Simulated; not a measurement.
# As2Al2N9Cs2, r2SCAN: a self-consistent calculation at fixed positions

Program: an electronic-structure code (development build), plane waves with its own PAW datasets. The cell is a known structure type with other elements put in, then strained and with its atoms displaced. It was generated, and needn't be a real material.

## Input

Lengths are in Å, energies in eV and positions fractional. Keys for the starting density, mixing and convergence are left out.

```yaml
crystal:
  lattice:
    - [7.144695, 0.004988, 0.069401]
    - [-0.728125, 8.08599, -0.015657]
    - [-1.514372, -1.62846, 4.533878]
  atoms:
    - { symbol: As, position: [0.849149, 0.271502, 0.118476] }
    - { symbol: As, position: [0.153201, 0.710289, 0.874216] }
    - { symbol: Al, position: [0.717104, 0.461119, 0.674815] }
    - { symbol: Al, position: [0.286792, 0.534439, 0.348085] }
    - { symbol: "N", position: [0.789338, 0.282925, 0.44511] }
    - { symbol: "N", position: [0.202535, 0.728219, 0.579163] }
    - { symbol: "N", position: [0.771245, 0.103239, 0.876837] }
    - { symbol: "N", position: [0.229644, 0.889003, 0.121263] }
    - { symbol: "N", position: [0.759493, 0.431056, 0.042497] }
    - { symbol: "N", position: [0.234732, 0.559587, 0.947044] }
    - { symbol: "N", position: [0.915141, 0.673775, 0.787075] }
    - { symbol: "N", position: [0.094495, 0.32235, 0.193939] }
    - { symbol: "N", position: [0.49893, 0.497658, 0.510701] }
    - { symbol: Cs, position: [0.681517, 0.86511, 0.270395] }
    - { symbol: Cs, position: [0.29609, 0.147398, 0.703226] }
kpoints:
  mp_grid: { grid: [3, 3, 4], shift: [0.0, 0.5, 0.0] }
magnetization:
  spin_polarized: false
scf:
  occupations: { method: cold, width: 0.2853 }
hamiltonian:
  pseudopotentials: { kind: paw }
  xc: r2scan
basis:
  ecutwfc: 500
```

## Result

- Free energy: -25624.7453 eV per cell, -1708.3164 eV per atom (its zero depends on the PAW datasets)
- Energy extrapolated to zero smearing: -25624.7251 eV per cell
- Valence electrons: 99
- k-points at the start of the run: 19
- Spin: not polarised

Electrons near each atom are the smooth valence density's integral over a sphere (radii in Å: As 1.40, Al 1.40, N 1.02, Cs 1.40). The spheres may overlap, only waves up to 11 Å⁻¹ are summed, and the values aren't ionic charges.

| Atom | Electrons |
|---|---|
| As 1 | 17.72 |
| As 2 | 18.40 |
| Al 3 | 4.09 |
| Al 4 | 3.81 |
| N 5 | 4.86 |
| N 6 | 4.96 |
| N 7 | 5.31 |
| N 8 | 5.06 |
| N 9 | 5.11 |
| N 10 | 5.32 |
| N 11 | 5.03 |
| N 12 | 4.96 |
| N 13 | 5.04 |
| Cs 14 | 6.70 |
| Cs 15 | 6.70 |

Long-wave Fourier components of the smooth valence density, as its integral over the cell times exp(-iG·r), in electrons:

| h k l | d, Å | Re | Im |
|---|---|---|---|
| 0 1 0 | 7.611 | -12.4 | -0.89 |
| 1 0 0 | 6.708 | 17.4 | -0.64 |
| 1 -1 0 | 5.593 | -29.6 | 1.77 |
| 0 1 -1 | 4.657 | 14.4 | 1.98 |
| 1 1 0 | 4.613 | 21.4 | 0.99 |
| 0 0 1 | 4.547 | 18.4 | 1.74 |
| 1 0 -1 | 4.532 | 0.21 | -0.49 |
| 1 1 -1 | 4.305 | 25.8 | -0.19 |
| 0 2 0 | 3.805 | -21.4 | -1.23 |
| 1 -2 0 | 3.621 | -8.70 | 2.48 |
| 1 -1 -1 | 3.581 | -33.4 | 3.06 |
| 0 2 -1 | 3.572 | -33.7 | -0.91 |
| 1 -1 1 | 3.477 | -3.08 | 1.72 |
| 0 1 1 | 3.427 | -17.0 | -2.03 |

This state isn't known to be the ground state.
